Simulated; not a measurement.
# N6Cu3LuBa2, r2SCAN: a self-consistent calculation at fixed positions

Program: an electronic-structure code (development build), plane waves with its own PAW datasets. The cell is a known structure type with other elements put in, at an estimated volume. It was generated, and needn't be a real material.

## Input

Lengths are in Å, energies in eV and positions fractional. Keys for the starting density, mixing and convergence are left out.

```yaml
crystal:
  lattice:
    - [3.847947, 0.0, 0.0]
    - [0.0, 3.847947, 0.0]
    - [0.0, 0.0, 11.865813]
  atoms:
    - { symbol: "N", position: [0.0, 0.0, 0.1521] }
    - { symbol: "N", position: [0.0, 0.0, 0.8479] }
    - { symbol: Cu, position: [0.0, 0.0, 0.3636] }
    - { symbol: Cu, position: [0.0, 0.0, 0.6364] }
    - { symbol: Lu, position: [0.5, 0.5, 0.5] }
    - { symbol: Ba, position: [0.5, 0.5, 0.1957] }
    - { symbol: Ba, position: [0.5, 0.5, 0.8043] }
    - { symbol: Cu, position: [0.0, 0.0, 0.0] }
    - { symbol: "N", position: [0.0, 0.5, 0.3816] }
    - { symbol: "N", position: [0.5, 0.0, 0.3816] }
    - { symbol: "N", position: [0.0, 0.5, 0.6184] }
    - { symbol: "N", position: [0.5, 0.0, 0.6184] }
kpoints:
  mp_grid: { grid: [5, 5, 2], shift: [0.0, 0.0, 0.5] }
magnetization:
  spin_polarized: false
scf:
  occupations: { method: cold, width: 0.0676 }
  lower_state_search: "off"
hamiltonian:
  pseudopotentials: { kind: paw }
  xc: r2scan
basis:
  ecutwfc: 500
```

## Result

- Free energy: -48874.4204 eV per cell, -4072.8684 eV per atom (its zero depends on the PAW datasets)
- Energy extrapolated to zero smearing: -48874.4200 eV per cell
- Valence electrons: 132
- k-points at the start of the run: 6
- Spin: not polarised

Electrons near each atom are the smooth valence density's integral over a sphere (radii in Å: N 1.02, Cu 1.40, Lu 1.40, Ba 1.40). The spheres may overlap, only waves up to 11 Å⁻¹ are summed, and the values aren't ionic charges.

| Atom | Electrons |
|---|---|
| N 1 | 4.71 |
| N 2 | 4.71 |
| Cu 3 | 19.32 |
| Cu 4 | 19.32 |
| Lu 5 | 23.13 |
| Ba 6 | 7.42 |
| Ba 7 | 7.42 |
| Cu 8 | 19.19 |
| N 9 | 4.78 |
| N 10 | 4.78 |
| N 11 | 4.78 |
| N 12 | 4.78 |

Long-wave Fourier components of the smooth valence density, as its integral over the cell times exp(-iG·r), in electrons:

| h k l | d, Å | Re | Im |
|---|---|---|---|
| 0 0 1 | 11.866 | -32.6 | 0.00 |
| 0 0 2 | 5.933 | 21.7 | 0.00 |
| 0 0 3 | 3.955 | 16.5 | 0.00 |
| 0 1 0 | 3.848 | 26.3 | 0.00 |
| 1 0 0 | 3.848 | 26.3 | 0.00 |
| 0 1 1 | 3.660 | 15.8 | 0.00 |
| 0 1 -1 | 3.660 | 15.8 | 0.00 |
| 1 0 1 | 3.660 | 15.8 | 0.00 |
| 1 0 -1 | 3.660 | 15.8 | 0.00 |
| 0 1 2 | 3.228 | -3.59 | 0.00 |
| 0 1 -2 | 3.228 | -3.59 | 0.00 |
| 1 0 2 | 3.228 | -3.59 | 0.00 |
| 1 0 -2 | 3.228 | -3.59 | 0.00 |
| 0 0 4 | 2.966 | -13.3 | 0.00 |

This state isn't known to be the ground state.
